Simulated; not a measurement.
# Cl8Cu2Rb4, r2SCAN: a self-consistent calculation at fixed positions

Program: an electronic-structure code (development build), plane waves with its own PAW datasets. The cell is strained, with displaced atoms. It was generated, and needn't be a real material.

## Input

Lengths are in Å, energies in eV and positions fractional. Keys for the starting density, mixing and convergence are left out.

```yaml
crystal:
  lattice:
    - [0.089811, 7.1912, 0.009224]
    - [7.728854, -3.498676, -0.028148]
    - [0.021778, -0.009211, -7.266026]
  atoms:
    - { symbol: Cl, position: [0.157399, 0.288817, 0.014971] }
    - { symbol: Cl, position: [0.341515, 0.685848, 0.482703] }
    - { symbol: Cl, position: [0.805984, 0.661256, 0.991282] }
    - { symbol: Cl, position: [0.658075, 0.300837, 0.515305] }
    - { symbol: Cl, position: [0.238394, 0.02667, 0.760199] }
    - { symbol: Cl, position: [0.275933, 0.012583, 0.259822] }
    - { symbol: Cl, position: [0.764593, 0.008884, 0.212617] }
    - { symbol: Cl, position: [0.710476, 0.006254, 0.748798] }
    - { symbol: Cu, position: [0.04097, 0.989773, 0.995712] }
    - { symbol: Cu, position: [0.516671, 0.990529, 0.49224] }
    - { symbol: Rb, position: [0.346289, 0.70904, 0.99285] }
    - { symbol: Rb, position: [0.126494, 0.25446, 0.499698] }
    - { symbol: Rb, position: [0.622603, 0.292652, 0.014658] }
    - { symbol: Rb, position: [0.807597, 0.692626, 0.476932] }
kpoints:
  mp_grid: { grid: [3, 3, 3], shift: [0.0, 0.0, 0.5] }
magnetization:
  spin_polarized: false
scf:
  occupations: { method: fermi_dirac }
  lower_state_search: "off"
hamiltonian:
  pseudopotentials: { kind: paw }
  xc: r2scan
basis:
  ecutwfc: 500
```

## Result

- Free energy: -35064.0405 eV per cell, -2504.5743 eV per atom (its zero depends on the PAW datasets)
- Energy extrapolated to zero smearing: -35063.9176 eV per cell
- Valence electrons: 130
- k-points at the start of the run: 14
- Spin: not polarised

Electrons near each atom are the smooth valence density's integral over a sphere (radii in Å: Cl 1.28, Cu 1.40, Rb 1.40). The spheres may overlap, only waves up to 11 Å⁻¹ are summed, and the values aren't ionic charges.

| Atom | Electrons |
|---|---|
| Cl 1 | 6.22 |
| Cl 2 | 6.21 |
| Cl 3 | 6.21 |
| Cl 4 | 6.21 |
| Cl 5 | 6.28 |
| Cl 6 | 6.24 |
| Cl 7 | 6.20 |
| Cl 8 | 6.22 |
| Cu 9 | 18.34 |
| Cu 10 | 18.26 |
| Rb 11 | 7.45 |
| Rb 12 | 7.47 |
| Rb 13 | 7.48 |
| Rb 14 | 7.45 |

Long-wave Fourier components of the smooth valence density, as its integral over the cell times exp(-iG·r), in electrons:

| h k l | d, Å | Re | Im |
|---|---|---|---|
| 0 1 0 | 7.772 | 45.1 | -1.43 |
| 0 0 1 | 7.266 | 1.57 | -2.01 |
| 1 0 0 | 6.588 | -4.92 | -1.36 |
| 1 -1 0 | 6.464 | 1.70 | -3.19 |
| 0 1 1 | 5.324 | 0.70 | 0.18 |
| 0 1 -1 | 5.292 | -0.78 | -0.18 |
| 1 0 1 | 4.881 | 29.2 | -5.88 |
| 1 0 -1 | 4.880 | 29.0 | -6.85 |
| 1 -1 -1 | 4.841 | 29.4 | -9.10 |
| 1 -1 1 | 4.818 | 30.2 | -8.10 |
| 1 1 0 | 4.254 | -1.74 | -7.70 |
| 1 -2 0 | 4.154 | 1.16 | 1.13 |
| 0 2 0 | 3.886 | 17.4 | -5.03 |
| 1 1 1 | 3.677 | 32.1 | -0.20 |

This state isn't known to be the ground state.
